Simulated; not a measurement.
# O10Sr2CsTa3, a composed functional: a self-consistent calculation at fixed positions

Program: an electronic-structure code (development build), plane waves with its own PAW datasets. The cell is strained, with displaced atoms. It was generated, and needn't be a real material.

## Input

Lengths are in Å, energies in eV and positions fractional. Keys for the starting density, mixing and convergence are left out.

```yaml
crystal:
  lattice:
    - [3.88781405, -0.01814714, -0.00314426]
    - [-0.01814714, 3.87940626, 0.00130978]
    - [-0.01252859, 0.00521895, 15.50206053]
  atoms:
    - { symbol: O, position: [0.99777691, 0.50163685, 0.26256487] }
    - { symbol: O, position: [0.48863383, 0.9808598, 0.25558336] }
    - { symbol: O, position: [0.01167612, 0.51270976, 0.7381265] }
    - { symbol: O, position: [0.48071167, 0.00043876, 0.74625029] }
    - { symbol: Sr, position: [0.47135626, 0.50752973, 0.14156057] }
    - { symbol: Sr, position: [0.49218857, 0.47639188, 0.85503528] }
    - { symbol: O, position: [0.00450136, 0.9913399, 0.39496264] }
    - { symbol: O, position: [0.01095639, 0.9723995, 0.60662913] }
    - { symbol: Cs, position: [0.52160125, 0.4982144, 0.5006993] }
    - { symbol: Ta, position: [0.99863718, 0.03964225, 0.28716144] }
    - { symbol: Ta, position: [0.97539017, 0.00859606, 0.71754017] }
    - { symbol: O, position: [0.98419234, 0.98382003, 0.12037898] }
    - { symbol: O, position: [0.99870878, 0.99143178, 0.87615997] }
    - { symbol: O, position: [0.01301971, 0.50049775, 0.99552177] }
    - { symbol: O, position: [0.46648644, 0.99307726, 0.0049244] }
    - { symbol: Ta, position: [0.02075863, 0.97162221, 0.99561367] }
kpoints:
  mp_grid: { grid: [5, 5, 2], shift: [0.5, 0.0, 0.0] }
magnetization:
  spin_polarized: false
scf:
  occupations: { method: methfessel_paxton, width: 0.0326 }
  lower_state_search: "off"
hamiltonian:
  pseudopotentials: { kind: paw }
  xc: { exchange: rpw86, correlation: lda }
basis:
  ecutwfc: 420
```

## Result

- Free energy: -49139.6622 eV per cell, -3071.2289 eV per atom (its zero depends on the PAW datasets)
- Energy extrapolated to zero smearing: -49139.6622 eV per cell
- Valence electrons: 128
- k-points at the start of the run: 26
- Spin: not polarised

Electrons near each atom are the smooth valence density's integral over a sphere (radii in Å: O 0.95, Sr 1.40, Cs 1.40, Ta 1.40). The spheres may overlap, only waves up to 11 Å⁻¹ are summed, and the values aren't ionic charges.

| Atom | Electrons |
|---|---|
| O 1 | 5.89 |
| O 2 | 5.84 |
| O 3 | 5.88 |
| O 4 | 5.87 |
| Sr 5 | 8.06 |
| Sr 6 | 8.08 |
| O 7 | 5.90 |
| O 8 | 5.83 |
| Cs 9 | 6.69 |
| Ta 10 | 12.47 |
| Ta 11 | 12.23 |
| O 12 | 5.80 |
| O 13 | 5.87 |
| O 14 | 5.94 |
| O 15 | 5.98 |
| Ta 16 | 12.83 |

Long-wave Fourier components of the smooth valence density, as the integral over the cell of the density times exp(-iG·r), in electrons:

| h k l | d, Å | Re | Im |
|---|---|---|---|
| 0 0 1 | 15.502 | 20.3 | 0.68 |
| 0 0 2 | 7.751 | -14.0 | 1.16 |
| 0 0 3 | 5.167 | 14.2 | -0.46 |
| 1 0 0 | 3.888 | 28.9 | -3.30 |
| 0 1 0 | 3.879 | 28.3 | 1.67 |
| 0 0 4 | 3.876 | 23.1 | -0.93 |
| 1 0 -1 | 3.772 | 1.10 | -3.84 |
| 1 0 1 | 3.769 | -0.03 | -2.94 |
| 0 1 1 | 3.764 | 0.87 | 1.75 |
| 0 1 -1 | 3.763 | 2.01 | 1.25 |
| 1 0 -2 | 3.477 | -4.34 | -2.97 |
| 1 0 2 | 3.473 | -4.47 | -0.21 |
| 0 1 2 | 3.470 | -2.21 | 3.34 |
| 0 1 -2 | 3.468 | -7.11 | 2.59 |

This state isn't known to be the ground state.
